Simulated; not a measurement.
# DyTaSr2O6, PBE +U: a self-consistent calculation at fixed positions

Program: an electronic-structure code (development build), plane waves with its own PAW datasets. The cell is a known structure type with other elements put in, at an estimated volume. It was generated, and needn't be a real material.

## Input

Lengths are in Å, energies in eV and positions fractional. Keys for the starting density, mixing and convergence are left out.

```yaml
crystal:
  lattice:
    - [0.0, 4.34177861, 4.34177861]
    - [4.34177861, 0.0, 4.34177861]
    - [4.34177861, 4.34177861, 0.0]
  atoms:
    - { symbol: Dy, position: [0.0, 0.0, 0.0], spin: 5.0 }
    - { symbol: Ta, position: [0.5, 0.5, 0.5] }
    - { symbol: Sr, position: [0.25, 0.25, 0.25] }
    - { symbol: Sr, position: [0.75, 0.75, 0.75] }
    - { symbol: O, position: [0.729168755, 0.270831245, 0.270831245] }
    - { symbol: O, position: [0.270831245, 0.729168755, 0.729168755] }
    - { symbol: O, position: [0.270831245, 0.729168755, 0.270831245] }
    - { symbol: O, position: [0.729168755, 0.270831245, 0.729168755] }
    - { symbol: O, position: [0.270831245, 0.270831245, 0.729168755] }
    - { symbol: O, position: [0.729168755, 0.729168755, 0.270831245] }
kpoints:
  mp_grid: { grid: [4, 4, 4], shift: [0.0, 0.0, 0.0] }
magnetization:
  spin_polarized: true
scf:
  occupations: { method: fermi_dirac, width: 0.0135 }
hamiltonian:
  pseudopotentials: { kind: paw }
  xc: pbe
  hubbard:
    projectors: all-electron-ortho-atomic
    sites: [{ species: Dy, l: f, u_eff: 2.58 }]
basis:
  ecutwfc: 420
```

## Result

- Free energy: -31045.4655 eV per cell, -3104.5465 eV per atom (its zero depends on the PAW datasets)
- Energy extrapolated to zero smearing: -31045.4655 eV per cell
- Valence electrons: 89
- k-points at the start of the run: 36 (the crystal's symmetry wasn't imposed)
- Spin: collinear
- Total spin moment of the cell: about 5.0 μB

Electrons near each atom are the smooth valence density's integral over a sphere (radii in Å: Dy 1.40, Ta 1.40, Sr 1.40, O 0.95). The spheres may overlap, only waves up to 11 Å⁻¹ are summed, and the values aren't ionic charges. The spin moments are the program's own, from other spheres that don't overlap.

| Atom | Electrons | Spin moment, μB |
|---|---|---|
| Dy 1 | 17.76 | 4.90 |
| Ta 2 | 11.88 | 0.00 |
| Sr 3 | 7.90 | 0.00 |
| Sr 4 | 7.90 | 0.00 |
| O 5 | 5.69 | 0.00 |
| O 6 | 5.69 | 0.00 |
| O 7 | 5.69 | 0.00 |
| O 8 | 5.69 | 0.00 |
| O 9 | 5.69 | 0.00 |
| O 10 | 5.69 | 0.00 |

Eigenvalues of the Hubbard occupation matrices (spin up; spin down):

- Dy 1 4f: 1.00 1.00 1.00 1.00 1.00 1.00 1.00; 0.01 0.01 0.01 0.03 0.03 1.00 1.00

Long-wave Fourier components of the smooth valence density, as the integral over the cell of the density times exp(-iG·r), in electrons:

| h k l | d, Å | Re | Im |
|---|---|---|---|
| 0 0 1 | 5.013 | 2.30 | 0.00 |
| 0 1 0 | 5.013 | 2.30 | 0.00 |
| 1 0 0 | 5.013 | 2.30 | 0.00 |
| 1 1 1 | 5.013 | 2.30 | 0.00 |
| 0 1 1 | 4.342 | 22.5 | 0.00 |
| 1 0 1 | 4.342 | 22.5 | 0.00 |
| 1 1 0 | 4.342 | 22.5 | 0.00 |
| 0 1 -1 | 3.070 | 20.1 | 0.00 |
| 1 0 -1 | 3.070 | 20.1 | 0.00 |
| 1 1 2 | 3.070 | 20.1 | 0.00 |
| 1 2 1 | 3.070 | 20.1 | 0.00 |
| 1 -1 0 | 3.070 | 20.1 | 0.00 |
| 2 1 1 | 3.070 | 20.1 | 0.00 |
| 1 1 -1 | 2.618 | 6.89 | 0.00 |

This state isn't known to be the ground state. An open f shell has many self-consistent states, and a run often ends in a higher one.
